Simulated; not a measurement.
# YbPd3B, PBE: a self-consistent calculation at fixed positions

Program: an electronic-structure code (development build), plane waves with its own PAW datasets. The cell is a known structure type with other elements put in, then strained and with its atoms displaced. It was generated, and needn't be a real material.

## Input

Lengths are in Å, energies in eV and positions fractional. Keys for the starting density, mixing and convergence are left out.

```yaml
crystal:
  lattice:
    - [3.936957, -0.05748, -0.005638]
    - [-0.05748, 4.069671, 0.029078]
    - [-0.005638, 0.029078, 3.970091]
  atoms:
    - { symbol: Yb, position: [0.00714, 0.004424, 0.01411] }
    - { symbol: Pd, position: [0.997172, 0.507567, 0.506806] }
    - { symbol: Pd, position: [0.491015, 0.999683, 0.514521] }
    - { symbol: Pd, position: [0.489257, 0.516383, 0.004667] }
    - { symbol: B, position: [0.513731, 0.4973, 0.481812] }
kpoints:
  mp_grid: { grid: [5, 5, 5], shift: [0.5, 0.5, 0.5] }
magnetization:
  spin_polarized: false
scf:
  occupations: { method: fermi_dirac }
  lower_state_search: "off"
hamiltonian:
  pseudopotentials: { kind: paw }
  xc: pbe
basis:
  ecutwfc: 420
```

## Result

- Free energy: -34870.1391 eV per cell, -6974.0278 eV per atom (its zero depends on the PAW datasets)
- Energy extrapolated to zero smearing: -34870.0360 eV per cell
- Valence electrons: 81
- k-points at the start of the run: 63
- Spin: not polarised

Electrons near each atom are the smooth valence density's integral over a sphere (radii in Å: Yb 1.40, Pd 1.40, B 1.15). The spheres may overlap, only waves up to 11 Å⁻¹ are summed, and the values aren't ionic charges.

| Atom | Electrons |
|---|---|
| Yb 1 | 22.42 |
| Pd 2 | 17.98 |
| Pd 3 | 17.89 |
| Pd 4 | 17.97 |
| B 5 | 3.97 |

Long-wave Fourier components of the smooth valence density, as its integral over the cell times exp(-iG·r), in electrons:

| h k l | d, Å | Re | Im |
|---|---|---|---|
| 0 1 0 | 4.068 | 3.21 | 1.57 |
| 0 0 1 | 3.970 | 3.14 | -0.46 |
| 1 0 0 | 3.936 | 3.18 | -2.15 |
| 1 -1 0 | 2.870 | 5.94 | 0.12 |
| 0 1 1 | 2.862 | 6.03 | -0.19 |
| 0 1 -1 | 2.821 | 6.05 | 0.56 |
| 1 0 -1 | 2.799 | 5.92 | 0.29 |
| 1 0 1 | 2.791 | 5.87 | -2.59 |
| 1 1 0 | 2.789 | 5.95 | -1.95 |
| 1 -1 -1 | 2.339 | 39.9 | 5.32 |
| 1 -1 1 | 2.313 | 39.6 | -0.31 |
| 1 1 1 | 2.291 | 39.1 | -3.72 |
| 1 1 -1 | 2.273 | 39.0 | 1.76 |
| 0 2 0 | 2.034 | 35.1 | -2.87 |

This state isn't known to be the ground state.
